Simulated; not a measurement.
# GdPd2In, PBE: a self-consistent calculation at fixed positions

Program: an electronic-structure code (development build), plane waves with its own PAW datasets. The cell is disordered. It was generated, and needn't be a real material.

## Input

Lengths are in Å, energies in eV and positions fractional. Keys for the starting density, mixing and convergence are left out.

```yaml
crystal:
  lattice:
    - [4.52037, 1.054553, -2.876977]
    - [-0.577033, 4.738627, -0.104618]
    - [0.81143, 0.062681, 3.521088]
  atoms:
    - { symbol: Gd, position: [0.556116, 0.101821, 0.908416] }
    - { symbol: Pd, position: [0.047014, 0.876508, 0.769589] }
    - { symbol: Pd, position: [0.648251, 0.57882, 0.471882] }
    - { symbol: In, position: [0.155303, 0.473046, 0.306289] }
kpoints:
  mp_grid: { grid: [4, 4, 5], shift: [0.0, 0.0, 0.0] }
magnetization:
  spin_polarized: false
scf:
  occupations: { method: fermi_dirac }
  lower_state_search: "off"
hamiltonian:
  pseudopotentials: { kind: paw }
  xc: pbe
basis:
  ecutwfc: 420
```

## Result

- Free energy: -28870.5943 eV per cell, -7217.6486 eV per atom (its zero depends on the PAW datasets)
- Energy extrapolated to zero smearing: -28870.1411 eV per cell
- Valence electrons: 67
- k-points at the start of the run: 42
- Spin: not polarised

Electrons near each atom are the smooth valence density's integral over a sphere (radii in Å: Gd 1.40, Pd 1.40, In 1.40). The spheres may overlap, only waves up to 11 Å⁻¹ are summed, and the values aren't ionic charges.

| Atom | Electrons |
|---|---|
| Gd 1 | 15.87 |
| Pd 2 | 17.27 |
| Pd 3 | 17.29 |
| In 4 | 11.55 |

Long-wave Fourier components of the smooth valence density, as its integral over the cell times exp(-iG·r), in electrons:

| h k l | d, Å | Re | Im |
|---|---|---|---|
| 1 0 0 | 5.141 | -2.17 | 4.15 |
| 0 1 0 | 4.749 | -1.30 | 7.56 |
| 1 1 0 | 3.673 | 1.05 | 9.55 |
| 0 0 1 | 3.419 | -4.19 | 8.92 |
| 1 0 -1 | 3.397 | 1.46 | -7.90 |
| 1 -1 0 | 3.329 | 3.18 | -12.1 |
| 1 1 -1 | 2.849 | 3.53 | 5.57 |
| 0 1 1 | 2.778 | 14.8 | 11.5 |
| 0 1 -1 | 2.772 | 24.0 | -28.8 |
| 1 -1 -1 | 2.684 | -31.2 | -2.10 |
| 2 0 0 | 2.571 | 10.1 | -27.2 |
| 1 0 1 | 2.499 | -3.63 | -1.16 |
| 2 0 -1 | 2.474 | 8.69 | -8.60 |
| 0 2 0 | 2.375 | 13.2 | -4.48 |

This state isn't known to be the ground state.
